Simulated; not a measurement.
# P2La2, r2SCAN: a self-consistent calculation at fixed positions

Program: an electronic-structure code (development build), plane waves with its own PAW datasets. The cell is strained, with displaced atoms. It was generated, and needn't be a real material.

## Input

Lengths are in Å, energies in eV and positions fractional. Keys for the starting density, mixing and convergence are left out.

```yaml
crystal:
  lattice:
    - [-2.905865, 0.135985, 2.934508]
    - [3.058969, 0.049333, 3.087612]
    - [-0.086652, 6.11057, 0.185319]
  atoms:
    - { symbol: P, position: [0.005863, 0.035894, 0.522918] }
    - { symbol: P, position: [0.533434, 0.524627, 0.979728] }
    - { symbol: La, position: [0.989156, 0.980978, 0.984879] }
    - { symbol: La, position: [0.512436, 0.546581, 0.494951] }
kpoints:
  mp_grid: { grid: [5, 4, 3], shift: [0.5, 0.5, 0.0] }
magnetization:
  spin_polarized: false
scf:
  occupations: { method: fermi_dirac }
  lower_state_search: "off"
hamiltonian:
  pseudopotentials: { kind: paw }
  xc: r2scan
basis:
  ecutwfc: 500
```

## Result

- Free energy: -14054.5643 eV per cell, -3513.6411 eV per atom (its zero depends on the PAW datasets)
- Energy extrapolated to zero smearing: -14054.5610 eV per cell
- Valence electrons: 32
- k-points at the start of the run: 30
- Spin: not polarised

Electrons near each atom are the smooth valence density's integral over a sphere (radii in Å: P 1.39, La 1.40). The spheres may overlap, only waves up to 11 Å⁻¹ are summed, and the values aren't ionic charges.

| Atom | Electrons |
|---|---|
| P 1 | 4.59 |
| P 2 | 4.60 |
| La 3 | 8.21 |
| La 4 | 8.16 |

Long-wave Fourier components of the smooth valence density, as its integral over the cell times exp(-iG·r), in electrons:

| h k l | d, Å | Re | Im |
|---|---|---|---|
| 0 0 1 | 6.100 | 0.00 | 1.67 |
| 0 1 0 | 4.345 | 0.20 | 2.41 |
| 1 0 0 | 4.123 | 0.08 | 1.44 |
| 0 1 1 | 3.577 | 5.00 | 0.81 |
| 1 0 1 | 3.523 | 5.03 | 1.28 |
| 0 1 -1 | 3.502 | 4.89 | -0.57 |
| 1 0 -1 | 3.319 | 4.92 | -0.12 |
| 0 0 2 | 3.050 | 11.9 | 0.94 |
| 1 1 0 | 3.004 | 11.2 | -1.91 |
| 1 -1 0 | 2.978 | 11.4 | 0.88 |
| 1 1 1 | 2.764 | 0.11 | 2.26 |
| 1 -1 1 | 2.710 | 0.11 | -0.60 |
| 1 -1 -1 | 2.644 | 0.08 | -1.66 |
| 1 1 -1 | 2.631 | 0.07 | 1.01 |

This state isn't known to be the ground state.
